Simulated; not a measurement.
# Ni2Re2Sn, PBE: a self-consistent calculation at fixed positions

Program: an electronic-structure code (development build), plane waves with its own PAW datasets. The cell is a known structure type with other elements put in, at an estimated volume. It was generated, and needn't be a real material.

## Input

Lengths are in Å, energies in eV and positions fractional. Keys for the starting density, mixing and convergence are left out.

```yaml
crystal:
  lattice:
    - [0.0, 3.872196, 0.0]
    - [3.872196, 0.0, 0.0]
    - [1.936098, 1.936098, -4.696749]
  atoms:
    - { symbol: Ni, position: [0.25, 0.75, 0.5] }
    - { symbol: Ni, position: [0.75, 0.25, 0.5] }
    - { symbol: Re, position: [0.3711, 0.3711, 0.2578] }
    - { symbol: Re, position: [0.6289, 0.6289, 0.7422] }
    - { symbol: Sn, position: [0.0, 0.0, 0.0] }
kpoints:
  mp_grid: { grid: [5, 5, 4], shift: [0.5, 0.5, 0.0] }
magnetization:
  spin_polarized: false
scf:
  occupations: { method: fermi_dirac }
  lower_state_search: "off"
hamiltonian:
  pseudopotentials: { kind: paw }
  xc: pbe
basis:
  ecutwfc: 420
```

## Result

- Free energy: -39434.9466 eV per cell, -7886.9893 eV per atom (its zero depends on the PAW datasets)
- Energy extrapolated to zero smearing: -39434.8768 eV per cell
- Valence electrons: 80
- k-points at the start of the run: 33
- Spin: not polarised

Electrons near each atom are the smooth valence density's integral over a sphere (radii in Å: Ni 1.38, Re 1.40, Sn 1.40). The spheres may overlap, only waves up to 11 Å⁻¹ are summed, and the values aren't ionic charges.

| Atom | Electrons |
|---|---|
| Ni 1 | 18.88 |
| Ni 2 | 18.88 |
| Re 3 | 14.24 |
| Re 4 | 14.24 |
| Sn 5 | 12.33 |

Long-wave Fourier components of the smooth valence density, as its integral over the cell times exp(-iG·r), in electrons:

| h k l | d, Å | Re | Im |
|---|---|---|---|
| 0 0 1 | 4.697 | -22.0 | 0.00 |
| 0 1 0 | 3.580 | -4.12 | 0.00 |
| 0 1 1 | 3.580 | -4.12 | 0.00 |
| 1 0 0 | 3.580 | -4.12 | 0.00 |
| 1 0 1 | 3.580 | -4.12 | 0.00 |
| 1 1 1 | 2.738 | -3.69 | 0.00 |
| 1 -1 0 | 2.738 | -3.69 | 0.00 |
| 0 1 2 | 2.435 | 16.2 | 0.00 |
| 0 1 -1 | 2.435 | 16.2 | 0.00 |
| 1 0 2 | 2.435 | 16.2 | 0.00 |
| 1 0 -1 | 2.435 | 16.2 | 0.00 |
| 1 1 0 | 2.365 | 29.6 | 0.00 |
| 1 1 2 | 2.365 | 29.6 | 0.00 |
| 1 -1 1 | 2.365 | 29.6 | 0.00 |

This state isn't known to be the ground state.
